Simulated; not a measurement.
# Ca2In4P4, r2SCAN: a self-consistent calculation at fixed positions

Program: an electronic-structure code (development build), plane waves with its own PAW datasets. The cell is strained, with displaced atoms. It was generated, and needn't be a real material.

## Input

Lengths are in Å, energies in eV and positions fractional. Keys for the starting density, mixing and convergence are left out.

```yaml
crystal:
  lattice:
    - [1.931874, 3.441954, -0.007003]
    - [-2.029424, 3.498275, 0.026249]
    - [-0.143921, 0.048094, 17.29636]
  atoms:
    - { symbol: Ca, position: [0.94527, 0.059591, 0.502399] }
    - { symbol: Ca, position: [0.991534, 0.94087, 0.987411] }
    - { symbol: In, position: [0.652894, 0.720999, 0.332336] }
    - { symbol: In, position: [0.296174, 0.329269, 0.82944] }
    - { symbol: In, position: [0.661216, 0.69546, 0.177005] }
    - { symbol: In, position: [0.290871, 0.316417, 0.660947] }
    - { symbol: P, position: [0.314272, 0.32558, 0.394053] }
    - { symbol: P, position: [0.689993, 0.664952, 0.8942] }
    - { symbol: P, position: [0.23939, 0.348918, 0.111346] }
    - { symbol: P, position: [0.684833, 0.687502, 0.592061] }
kpoints:
  mp_grid: { grid: [5, 5, 1], shift: [0.0, 0.5, 0.0] }
magnetization:
  spin_polarized: false
scf:
  occupations: { method: fermi_dirac }
  lower_state_search: "off"
hamiltonian:
  pseudopotentials: { kind: paw }
  xc: r2scan
basis:
  ecutwfc: 500
```

## Result

- Free energy: -29132.9787 eV per cell, -2913.2979 eV per atom (its zero depends on the PAW datasets)
- Energy extrapolated to zero smearing: -29132.9749 eV per cell
- Valence electrons: 92
- k-points at the start of the run: 13
- Spin: not polarised

Electrons near each atom are the smooth valence density's integral over a sphere (radii in Å: Ca 1.40, In 1.40, P 1.39). The spheres may overlap, only waves up to 11 Å⁻¹ are summed, and the values aren't ionic charges.

| Atom | Electrons |
|---|---|
| Ca 1 | 8.55 |
| Ca 2 | 8.49 |
| In 3 | 11.65 |
| In 4 | 11.57 |
| In 5 | 11.65 |
| In 6 | 11.55 |
| P 7 | 4.72 |
| P 8 | 4.77 |
| P 9 | 4.67 |
| P 10 | 4.75 |

Long-wave Fourier components of the smooth valence density, as the integral over the cell of the density times exp(-iG·r), in electrons:

| h k l | d, Å | Re | Im |
|---|---|---|---|
| 0 0 1 | 17.294 | -1.71 | -0.12 |
| 0 0 2 | 8.647 | -2.44 | 1.38 |
| 0 0 3 | 5.765 | -1.40 | 5.35 |
| 0 0 4 | 4.324 | -13.7 | 0.95 |
| 0 1 0 | 3.482 | -5.12 | 1.31 |
| 1 1 0 | 3.469 | -18.8 | 0.47 |
| 0 0 5 | 3.459 | 3.61 | 2.38 |
| 0 1 1 | 3.425 | 21.0 | 2.79 |
| 1 1 1 | 3.405 | -16.4 | 2.29 |
| 0 1 -1 | 3.402 | -23.0 | 6.14 |
| 1 0 0 | 3.398 | -4.43 | 0.12 |
| 1 1 -1 | 3.398 | 17.5 | 2.29 |
| 1 0 -1 | 3.342 | -18.8 | -5.91 |
| 1 0 1 | 3.327 | 22.2 | 2.45 |

This state isn't known to be the ground state.
